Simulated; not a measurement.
# YRuF2, LDA with spin-orbit coupling: a self-consistent calculation at fixed positions

Program: an electronic-structure code (development build), plane waves with its own PAW datasets. The cell is a known structure type with other elements put in, at an estimated volume. It was generated, and needn't be a real material.

## Input

Lengths are in Å, energies in eV and positions fractional. Keys for the starting density, mixing and convergence are left out.

```yaml
crystal:
  lattice:
    - [3.492196, 0.0, 0.0]
    - [-1.746098, 3.024333, 0.0]
    - [-1.746098, 1.008111, 5.839429]
  atoms:
    - { symbol: "Y", position: [0.5, 0.5, 0.5] }
    - { symbol: Ru, position: [0.0, 0.0, 0.0], spin: 2, spin_axis: [1.0, 0.0, 0.0] }
    - { symbol: F, position: [0.2426, 0.7574, 0.7278] }
    - { symbol: F, position: [0.7574, 0.2426, 0.2722] }
kpoints:
  mp_grid: { grid: [6, 6, 3], shift: [0.0, 0.0, 0.0] }
magnetization:
  noncollinear: true
  spin_orbit: true
scf:
  occupations: { method: fermi_dirac }
hamiltonian:
  pseudopotentials: { kind: paw_fr }
  xc: lda
basis:
  ecutwfc: 420
```

## Result

- Free energy: -11091.9311 eV per cell, -2772.9828 eV per atom (its zero depends on the PAW datasets)
- Energy extrapolated to zero smearing: -11091.8612 eV per cell
- Valence electrons: 41
- k-points at the start of the run: 56
- Spin: spinor wavefunctions
- Total spin moment of the cell: about (0.0, 0.0, -2.2) μB

Electrons near each atom are the smooth valence density's integral over a sphere (radii in Å: Y 1.40, Ru 1.40, F 0.96). The spheres may overlap, only waves up to 11 Å⁻¹ are summed, and the values aren't ionic charges. The spin moments are the program's own, under a smooth weight round each atom that overlaps its neighbours', so an atom can show some of a neighbour's spin and they needn't add up to the total.

| Atom | Electrons | Spin moment (x, y, z), μB |
|---|---|---|
| Y 1 | 8.88 | 0.00, 0.00, 0.05 |
| Ru 2 | 14.62 | 0.01, 0.00, -1.78 |
| F 3 | 6.67 | 0.00, 0.00, -0.08 |
| F 4 | 6.67 | 0.00, 0.00, -0.08 |

Long-wave Fourier components of the smooth valence density, as its integral over the cell times exp(-iG·r), in electrons:

| h k l | d, Å | Re | Im |
|---|---|---|---|
| 0 0 1 | 5.839 | 3.47 | 0.00 |
| 0 1 0 | 2.980 | 4.93 | 0.00 |
| 1 0 0 | 2.980 | 4.93 | 0.00 |
| 1 -1 -1 | 2.980 | 4.93 | 0.00 |
| 0 0 2 | 2.920 | 4.23 | 0.00 |
| 0 1 1 | 2.859 | 3.71 | 0.00 |
| 1 0 -1 | 2.859 | 3.71 | 0.00 |
| 1 -1 0 | 2.859 | 3.71 | 0.00 |
| 0 1 -1 | 2.489 | 21.5 | 0.00 |
| 1 0 1 | 2.489 | 21.5 | 0.00 |
| 1 -1 -2 | 2.489 | 21.5 | 0.00 |
| 0 1 2 | 2.289 | 5.63 | 0.00 |
| 1 0 -2 | 2.289 | 5.63 | 0.00 |
| 1 -1 1 | 2.289 | 5.63 | 0.00 |

This state isn't known to be the ground state.
